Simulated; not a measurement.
# Bi4O10Ge2, PBE: a self-consistent calculation at fixed positions

Program: an electronic-structure code (development build), plane waves with its own PAW datasets. The cell is strained, with displaced atoms. It was generated, and needn't be a real material.

## Input

Lengths are in Å, energies in eV and positions fractional. Keys for the starting density, mixing and convergence are left out.

```yaml
crystal:
  lattice:
    - [0.000917, 5.375101, -0.052047]
    - [7.844061, -2.686242, 0.017524]
    - [0.005833, 0.050939, -5.473811]
  atoms:
    - { symbol: Bi, position: [0.393792, 0.3378, 0.741341] }
    - { symbol: Bi, position: [0.600614, 0.654946, 0.255982] }
    - { symbol: Bi, position: [0.053947, 0.674124, 0.759581] }
    - { symbol: Bi, position: [0.951877, 0.332088, 0.250746] }
    - { symbol: O, position: [0.579152, 0.006106, 0.46837] }
    - { symbol: O, position: [0.42045, 0.992959, 0.975349] }
    - { symbol: O, position: [0.269739, 0.192499, 0.336166] }
    - { symbol: O, position: [0.719398, 0.8029, 0.8375] }
    - { symbol: O, position: [0.053081, 0.808357, 0.3384] }
    - { symbol: O, position: [0.924138, 0.192881, 0.83187] }
    - { symbol: Ge, position: [0.707535, 0.003729, 0.786962] }
    - { symbol: Ge, position: [0.309304, 0.993929, 0.28229] }
    - { symbol: O, position: [0.735779, 0.505409, 0.540323] }
    - { symbol: O, position: [0.280367, 0.5099, 0.033918] }
    - { symbol: O, position: [0.227425, 0.492957, 0.526732] }
    - { symbol: O, position: [0.768851, 0.507142, 0.016019] }
kpoints:
  mp_grid: { grid: [4, 3, 4], shift: [0.0, 0.5, 0.5] }
magnetization:
  spin_polarized: false
scf:
  occupations: { method: fermi_dirac }
  lower_state_search: "off"
hamiltonian:
  pseudopotentials: { kind: paw }
  xc: pbe
basis:
  ecutwfc: 420
```

## Result

- Free energy: -63847.3141 eV per cell, -3990.4571 eV per atom (its zero depends on the PAW datasets)
- Energy extrapolated to zero smearing: -63847.3141 eV per cell
- Valence electrons: 148
- k-points at the start of the run: 24
- Spin: not polarised

Electrons near each atom are the smooth valence density's integral over a sphere (radii in Å: Bi 1.40, O 0.95, Ge 1.40). The spheres may overlap, only waves up to 11 Å⁻¹ are summed, and the values aren't ionic charges.

| Atom | Electrons |
|---|---|
| Bi 1 | 12.72 |
| Bi 2 | 12.77 |
| Bi 3 | 12.68 |
| Bi 4 | 12.63 |
| O 5 | 5.76 |
| O 6 | 5.79 |
| O 7 | 5.72 |
| O 8 | 5.74 |
| O 9 | 5.73 |
| O 10 | 5.80 |
| Ge 11 | 15.02 |
| Ge 12 | 15.02 |
| O 13 | 5.71 |
| O 14 | 5.70 |
| O 15 | 5.70 |
| O 16 | 5.70 |

Long-wave Fourier components of the smooth valence density, as the integral over the cell of the density times exp(-iG·r), in electrons:

| h k l | d, Å | Re | Im |
|---|---|---|---|
| 0 1 0 | 7.845 | -4.76 | 0.78 |
| 0 0 1 | 5.473 | -0.11 | 0.31 |
| 1 0 0 | 5.085 | -5.34 | 0.42 |
| 1 -1 0 | 5.084 | -3.47 | 0.49 |
| 0 1 1 | 4.493 | 0.23 | 1.56 |
| 0 1 -1 | 4.484 | 0.49 | 2.00 |
| 0 2 0 | 3.922 | 17.4 | -0.73 |
| 1 0 1 | 3.760 | -13.8 | 7.85 |
| 1 -1 1 | 3.757 | -12.2 | 7.50 |
| 1 1 0 | 3.749 | -22.5 | 0.12 |
| 1 -2 0 | 3.748 | -28.7 | -0.19 |
| 1 -1 -1 | 3.693 | 9.56 | 6.32 |
| 1 0 -1 | 3.691 | 14.2 | 5.75 |
| 0 2 1 | 3.191 | 0.28 | -2.42 |

This state isn't known to be the ground state.
